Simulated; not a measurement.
# SnGdPd, a composed functional: a self-consistent calculation at fixed positions

Program: an electronic-structure code (development build), plane waves with its own PAW datasets. The cell is a known structure type with other elements put in, then strained and with its atoms displaced. It was generated, and needn't be a real material.

## Input

Lengths are in Å, energies in eV and positions fractional. Keys for the starting density, mixing and convergence are left out.

```yaml
crystal:
  lattice:
    - [-0.006798, 3.438883, 3.420501]
    - [3.447412, -0.027382, 3.441085]
    - [3.439302, 3.451357, -0.019272]
  atoms:
    - { symbol: Sn, position: [0.471346, 0.387828, 0.547184] }
    - { symbol: Gd, position: [0.011014, 0.045048, 0.016683] }
    - { symbol: Pd, position: [0.254334, 0.189422, 0.35992] }
kpoints:
  mp_grid: { grid: [5, 5, 5], shift: [0.5, 0.5, 0.0] }
magnetization:
  spin_polarized: false
scf:
  occupations: { method: fermi_dirac, width: 0.0239 }
  lower_state_search: "off"
hamiltonian:
  pseudopotentials: { kind: paw }
  xc: { exchange: { rpbe: 0.48, rpw86: 0.52 }, correlation: lyp }
basis:
  ecutwfc: 420
```

## Result

- Free energy: -22403.7492 eV per cell, -7467.9164 eV per atom (its zero depends on the PAW datasets)
- Energy extrapolated to zero smearing: -22403.7425 eV per cell
- Valence electrons: 50
- k-points at the start of the run: 63
- Spin: not polarised

Electrons near each atom are the smooth valence density's integral over a sphere (radii in Å: Sn 1.40, Gd 1.40, Pd 1.40). The spheres may overlap, only waves up to 11 Å⁻¹ are summed, and the values aren't ionic charges.

| Atom | Electrons |
|---|---|
| Sn 1 | 12.46 |
| Gd 2 | 15.95 |
| Pd 3 | 17.47 |

Long-wave Fourier components of the smooth valence density, as its integral over the cell times exp(-iG·r), in electrons:

| h k l | d, Å | Re | Im |
|---|---|---|---|
| 0 1 0 | 4.004 | 9.91 | -23.2 |
| 0 0 1 | 3.991 | -5.81 | -9.18 |
| 1 0 0 | 3.972 | 2.54 | -16.7 |
| 1 1 1 | 3.962 | 7.77 | 1.95 |
| 1 0 1 | 3.459 | 11.0 | 5.39 |
| 0 1 1 | 3.447 | 6.94 | 3.14 |
| 1 1 0 | 3.440 | 4.61 | -1.43 |
| 0 1 -1 | 2.453 | 16.7 | 12.5 |
| 1 -1 0 | 2.447 | 23.1 | -5.27 |
| 1 1 2 | 2.436 | 18.5 | -10.9 |
| 1 2 1 | 2.435 | 17.7 | 0.88 |
| 1 0 -1 | 2.434 | 21.9 | 9.19 |
| 2 1 1 | 2.425 | 21.0 | -3.19 |
| 1 -1 1 | 2.093 | -3.64 | 1.36 |

A later search on this cell and these settings reached a state 4.5 meV per atom lower, so the state above isn't the ground state.
